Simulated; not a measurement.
# Co2B6W2, r2SCAN: a self-consistent calculation at fixed positions

Program: an electronic-structure code (development build), plane waves with its own PAW datasets. The cell is a known structure type with other elements put in, at an estimated volume. It was generated, and needn't be a real material.

## Input

Lengths are in Å, energies in eV and positions fractional. Keys for the starting density, mixing and convergence are left out.

```yaml
crystal:
  lattice:
    - [3.112817, 0.0, 0.0]
    - [1.556409, -8.985188, 0.0]
    - [0.0, 0.0, -3.05138]
  atoms:
    - { symbol: Co, position: [0.205, 0.59, 0.75] }
    - { symbol: Co, position: [0.795, 0.41, 0.25] }
    - { symbol: B, position: [0.653, 0.694, 0.75] }
    - { symbol: B, position: [0.347, 0.306, 0.25] }
    - { symbol: W, position: [0.928, 0.144, 0.75] }
    - { symbol: W, position: [0.072, 0.856, 0.25] }
    - { symbol: B, position: [0.326, 0.348, 0.75] }
    - { symbol: B, position: [0.674, 0.652, 0.25] }
    - { symbol: B, position: [0.525, 0.95, 0.75] }
    - { symbol: B, position: [0.475, 0.05, 0.25] }
kpoints:
  mp_grid: { grid: [6, 2, 6], shift: [0.0, 0.0, 0.0] }
magnetization:
  spin_polarized: false
scf:
  occupations: { method: gaussian, width: 0.0582 }
  lower_state_search: "off"
hamiltonian:
  pseudopotentials: { kind: paw }
  xc: r2scan
basis:
  ecutwfc: 500
```

## Result

- Free energy: -31996.3909 eV per cell, -3199.6391 eV per atom (its zero depends on the PAW datasets)
- Energy extrapolated to zero smearing: -31996.3866 eV per cell
- Valence electrons: 80
- k-points at the start of the run: 32
- Spin: not polarised

Electrons near each atom are the smooth valence density's integral over a sphere (radii in Å: Co 1.39, B 1.15, W 1.40). The spheres may overlap, only waves up to 11 Å⁻¹ are summed, and the values aren't ionic charges.

| Atom | Electrons |
|---|---|
| Co 1 | 17.73 |
| Co 2 | 17.73 |
| B 3 | 4.03 |
| B 4 | 4.03 |
| W 5 | 12.80 |
| W 6 | 12.80 |
| B 7 | 3.63 |
| B 8 | 3.63 |
| B 9 | 3.46 |
| B 10 | 3.46 |

Long-wave Fourier components of the smooth valence density, as its integral over the cell times exp(-iG·r), in electrons:

| h k l | d, Å | Re | Im |
|---|---|---|---|
| 0 1 0 | 8.985 | -11.5 | 0.00 |
| 0 2 0 | 4.493 | 6.47 | 0.00 |
| 1 0 0 | 3.067 | 14.9 | 0.00 |
| 1 1 0 | 3.067 | 14.9 | 0.00 |
| 0 3 0 | 2.995 | -3.16 | 0.00 |
| 0 1 1 | 2.889 | -3.43 | 0.00 |
| 0 1 -1 | 2.889 | 3.43 | 0.00 |
| 1 2 0 | 2.762 | -12.6 | 0.00 |
| 1 -1 0 | 2.762 | -12.6 | 0.00 |
| 0 2 1 | 2.524 | 30.4 | 0.00 |
| 0 2 -1 | 2.524 | -30.4 | 0.00 |
| 1 3 0 | 2.353 | 12.2 | 0.00 |
| 1 -2 0 | 2.353 | 12.2 | 0.00 |
| 0 4 0 | 2.246 | -22.9 | 0.00 |

This state isn't known to be the ground state.
